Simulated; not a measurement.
# SeLa, revPBE: a self-consistent calculation at fixed positions

Program: an electronic-structure code (development build), plane waves with its own PAW datasets. The cell is a known structure type with other elements put in, at an estimated volume. It was generated, and needn't be a real material.

## Input

Lengths are in Å, energies in eV and positions fractional. Keys for the starting density, mixing and convergence are left out.

```yaml
crystal:
  lattice:
    - [0.0, 2.997381, 2.997381]
    - [2.997381, 0.0, 2.997381]
    - [2.997381, 2.997381, 0.0]
  atoms:
    - { symbol: Se, position: [0.5, 0.5, 0.5] }
    - { symbol: La, position: [0.0, 0.0, 0.0] }
kpoints:
  mp_grid: { grid: [5, 5, 5], shift: [0.0, 0.0, 0.0] }
magnetization:
  spin_polarized: false
scf:
  occupations: { method: fermi_dirac, width: 0.0261 }
  lower_state_search: "off"
hamiltonian:
  pseudopotentials: { kind: paw }
  xc: revpbe
basis:
  ecutwfc: 420
```

## Result

- Free energy: -11734.2211 eV per cell, -5867.1106 eV per atom (its zero depends on the PAW datasets)
- Energy extrapolated to zero smearing: -11734.2177 eV per cell
- Valence electrons: 27
- k-points at the start of the run: 10
- Spin: not polarised

Electrons near each atom are the smooth valence density's integral over a sphere (radii in Å: Se 1.40, La 1.40). The spheres may overlap, only waves up to 11 Å⁻¹ are summed, and the values aren't ionic charges.

| Atom | Electrons |
|---|---|
| Se 1 | 15.25 |
| La 2 | 8.27 |

Long-wave Fourier components of the smooth valence density, as its integral over the cell times exp(-iG·r), in electrons:

| h k l | d, Å | Re | Im |
|---|---|---|---|
| 0 0 1 | 3.461 | -6.91 | 0.00 |
| 0 1 0 | 3.461 | -6.91 | 0.00 |
| 1 0 0 | 3.461 | -6.91 | 0.00 |
| 1 1 1 | 3.461 | -6.91 | 0.00 |
| 0 1 1 | 2.997 | 14.9 | 0.00 |
| 1 0 1 | 2.997 | 14.9 | 0.00 |
| 1 1 0 | 2.997 | 14.9 | 0.00 |
| 0 1 -1 | 2.119 | 9.98 | 0.00 |
| 1 0 -1 | 2.119 | 9.98 | 0.00 |
| 1 1 2 | 2.119 | 9.98 | 0.00 |
| 1 2 1 | 2.119 | 9.98 | 0.00 |
| 1 -1 0 | 2.119 | 9.98 | 0.00 |
| 2 1 1 | 2.119 | 9.98 | 0.00 |
| 0 1 2 | 1.808 | -6.04 | 0.00 |

This state isn't known to be the ground state.
